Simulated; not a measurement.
# Cr4Se4, PBE: a self-consistent calculation at fixed positions

Program: an electronic-structure code (development build), plane waves with its own PAW datasets. The cell is a crystal's, with a point defect. It was generated, and needn't be a real material.

## Input

Lengths are in Å, energies in eV and positions fractional. Keys for the starting density, mixing and convergence are left out.

```yaml
crystal:
  lattice:
    - [5.425575, 3.425578, 0.04014]
    - [-1.640016, 3.133713, -0.01543]
    - [0.045396, -0.0029, 6.080176]
  atoms:
    - { symbol: Cr, position: [0.028792, 0.037963, 0.025873] }
    - { symbol: Cr, position: [0.537451, 0.603836, 0.984261] }
    - { symbol: Cr, position: [0.983461, 0.011118, 0.495755] }
    - { symbol: Se, position: [0.495623, 0.54158, 0.487966] }
    - { symbol: Se, position: [0.173811, 0.480971, 0.234457] }
    - { symbol: Cr, position: [0.686832, 0.991806, 0.323086] }
    - { symbol: Se, position: [0.320874, 0.886197, 0.7607] }
    - { symbol: Se, position: [0.812059, 0.548621, 0.746602] }
kpoints:
  mp_grid: { grid: [3, 5, 3], shift: [0.0, 0.5, 0.5] }
magnetization:
  spin_polarized: false
scf:
  occupations: { method: fermi_dirac }
  lower_state_search: "off"
hamiltonian:
  pseudopotentials: { kind: paw }
  xc: pbe
basis:
  ecutwfc: 420
```

## Result

- Free energy: -35381.9619 eV per cell, -4422.7452 eV per atom (its zero depends on the PAW datasets)
- Energy extrapolated to zero smearing: -35381.7627 eV per cell
- Valence electrons: 120
- k-points at the start of the run: 23
- Spin: not polarised

Electrons near each atom are the smooth valence density's integral over a sphere (radii in Å: Cr 1.40, Se 1.40). The spheres may overlap, only waves up to 11 Å⁻¹ are summed, and the values aren't ionic charges.

| Atom | Electrons |
|---|---|
| Cr 1 | 13.40 |
| Cr 2 | 13.57 |
| Cr 3 | 13.48 |
| Se 4 | 15.43 |
| Se 5 | 15.25 |
| Cr 6 | 13.60 |
| Se 7 | 15.46 |
| Se 8 | 15.24 |

Long-wave Fourier components of the smooth valence density, as the integral over the cell of the density times exp(-iG·r), in electrons:

| h k l | d, Å | Re | Im |
|---|---|---|---|
| 1 0 0 | 6.395 | -0.70 | 0.78 |
| 0 0 1 | 6.080 | -5.44 | 0.90 |
| 1 0 1 | 4.435 | 0.80 | -12.1 |
| 1 0 -1 | 4.378 | 6.75 | -2.10 |
| 0 1 0 | 3.525 | -3.09 | 16.7 |
| 1 1 0 | 3.199 | 20.9 | -15.2 |
| 2 0 0 | 3.197 | 10.1 | -4.72 |
| 0 1 -1 | 3.062 | 10.3 | 3.05 |
| 0 0 2 | 3.040 | 0.21 | 7.48 |
| 0 1 1 | 3.037 | -13.9 | -0.12 |
| 1 -1 0 | 2.987 | 19.6 | 12.9 |
| 2 0 1 | 2.845 | -30.8 | -11.4 |
| 1 1 -1 | 2.833 | -37.8 | -15.5 |
| 1 1 1 | 2.829 | 29.9 | -8.23 |

This state isn't known to be the ground state. Spin polarisation was switched off, and a magnetic state may lie much lower.
